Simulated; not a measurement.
# Co2Re2N4, BLYP: a self-consistent calculation at fixed positions

Program: an electronic-structure code (development build), plane waves with its own PAW datasets. The cell is a known structure type with other elements put in, at an estimated volume. It was generated, and needn't be a real material.

## Input

Lengths are in Å, energies in eV and positions fractional. Keys for the starting density, mixing and convergence are left out.

```yaml
crystal:
  lattice:
    - [2.761782, 0.0, 0.0]
    - [-1.380886, 2.391777, 0.0]
    - [0.0, 0.0, 10.010134]
  atoms:
    - { symbol: Co, position: [0.0, 0.0, 0.0] }
    - { symbol: Co, position: [0.0, 0.0, 0.5] }
    - { symbol: Re, position: [0.33333, 0.66667, 0.75] }
    - { symbol: Re, position: [0.66666, 0.33333, 0.25] }
    - { symbol: "N", position: [0.33333, 0.66667, 0.1384] }
    - { symbol: "N", position: [0.66666, 0.33333, 0.6384] }
    - { symbol: "N", position: [0.33333, 0.66667, 0.3616] }
    - { symbol: "N", position: [0.66667, 0.33334, 0.8616] }
kpoints:
  mp_grid: { grid: [7, 7, 2], shift: [0.0, 0.0, 0.5] }
magnetization:
  spin_polarized: false
scf:
  occupations: { method: fermi_dirac }
  lower_state_search: "off"
hamiltonian:
  pseudopotentials: { kind: paw }
  xc: blyp
basis:
  ecutwfc: 420
```

## Result

- Free energy: -33587.5188 eV per cell, -4198.4399 eV per atom (its zero depends on the PAW datasets)
- Energy extrapolated to zero smearing: -33587.4110 eV per cell
- Valence electrons: 84
- k-points at the start of the run: 8
- Spin: not polarised

Electrons near each atom are the smooth valence density's integral over a sphere (radii in Å: Co 1.39, Re 1.40, N 1.02). The spheres may overlap, only waves up to 11 Å⁻¹ are summed, and the values aren't ionic charges.

| Atom | Electrons |
|---|---|
| Co 1 | 17.14 |
| Co 2 | 17.14 |
| Re 3 | 15.32 |
| Re 4 | 15.32 |
| N 5 | 5.40 |
| N 6 | 5.40 |
| N 7 | 5.40 |
| N 8 | 5.40 |

Long-wave Fourier components of the smooth valence density, as its integral over the cell times exp(-iG·r), in electrons:

| h k l | d, Å | Re | Im |
|---|---|---|---|
| 0 0 2 | 5.005 | 3.73 | 0.00 |
| 0 0 4 | 2.502 | 25.3 | 0.00 |
| 0 1 0 | 2.392 | 10.4 | 0.00 |
| 1 0 0 | 2.392 | 10.4 | 0.00 |
| 1 -1 0 | 2.392 | 10.4 | 0.00 |
| 0 1 1 | 2.326 | -3.27 | 0.00 |
| 0 1 -1 | 2.326 | 3.27 | 0.00 |
| 1 0 1 | 2.326 | 3.27 | 0.00 |
| 1 0 -1 | 2.326 | -3.27 | 0.00 |
| 1 -1 1 | 2.326 | -3.27 | 0.00 |
| 1 -1 -1 | 2.326 | 3.27 | 0.00 |
| 0 1 2 | 2.158 | 26.7 | 0.00 |
| 0 1 -2 | 2.158 | 26.7 | 0.00 |
| 1 0 2 | 2.158 | 26.7 | 0.00 |

This state isn't known to be the ground state.
